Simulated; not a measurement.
# Si2Ru2Zn2, r2SCAN: a self-consistent calculation at fixed positions

Program: an electronic-structure code (development build), plane waves with its own PAW datasets. The cell is a known structure type with other elements put in, at an estimated volume. It was generated, and needn't be a real material.

## Input

Lengths are in Å, energies in eV and positions fractional. Keys for the starting density, mixing and convergence are left out.

```yaml
crystal:
  lattice:
    - [3.834018, 0.0, 0.0]
    - [0.0, 3.834018, 0.0]
    - [0.0, 0.0, 6.128197]
  atoms:
    - { symbol: Si, position: [0.25, 0.25, 0.175] }
    - { symbol: Si, position: [0.75, 0.75, 0.825] }
    - { symbol: Ru, position: [0.75, 0.25, 0.0] }
    - { symbol: Ru, position: [0.25, 0.75, 0.0] }
    - { symbol: Zn, position: [0.25, 0.25, 0.679] }
    - { symbol: Zn, position: [0.75, 0.75, 0.321] }
kpoints:
  mp_grid: { grid: [5, 5, 3], shift: [0.0, 0.0, 0.5] }
magnetization:
  spin_polarized: false
scf:
  occupations: { method: fermi_dirac, width: 0.1448 }
  lower_state_search: "off"
hamiltonian:
  pseudopotentials: { kind: paw }
  xc: r2scan
basis:
  ecutwfc: 500
```

## Result

- Free energy: -19709.9930 eV per cell, -3284.9988 eV per atom (its zero depends on the PAW datasets)
- Energy extrapolated to zero smearing: -19709.9265 eV per cell
- Valence electrons: 64
- k-points at the start of the run: 12
- Spin: not polarised

Electrons near each atom are the smooth valence density's integral over a sphere (radii in Å: Si 1.40, Ru 1.40, Zn 1.40). The spheres may overlap, only waves up to 11 Å⁻¹ are summed, and the values aren't ionic charges.

| Atom | Electrons |
|---|---|
| Si 1 | 4.65 |
| Si 2 | 4.65 |
| Ru 3 | 16.20 |
| Ru 4 | 16.20 |
| Zn 5 | 11.15 |
| Zn 6 | 11.15 |

Long-wave Fourier components of the smooth valence density, as its integral over the cell times exp(-iG·r), in electrons:

| h k l | d, Å | Re | Im |
|---|---|---|---|
| 0 0 1 | 6.128 | 21.5 | 0.00 |
| 0 1 1 | 3.250 | 13.4 | 0.00 |
| 0 1 -1 | 3.250 | -13.4 | 0.00 |
| 1 0 1 | 3.250 | 13.4 | 0.00 |
| 1 0 -1 | 3.250 | -13.4 | 0.00 |
| 0 0 2 | 3.064 | 7.91 | 0.00 |
| 1 1 0 | 2.711 | 0.26 | 0.00 |
| 1 -1 0 | 2.711 | -0.26 | 0.00 |
| 1 1 1 | 2.479 | 21.8 | 0.00 |
| 1 1 -1 | 2.479 | 21.8 | 0.00 |
| 1 -1 1 | 2.479 | -21.8 | 0.00 |
| 1 -1 -1 | 2.479 | -21.8 | 0.00 |
| 0 1 2 | 2.394 | -12.2 | 0.00 |
| 0 1 -2 | 2.394 | 12.2 | 0.00 |

This state isn't known to be the ground state.
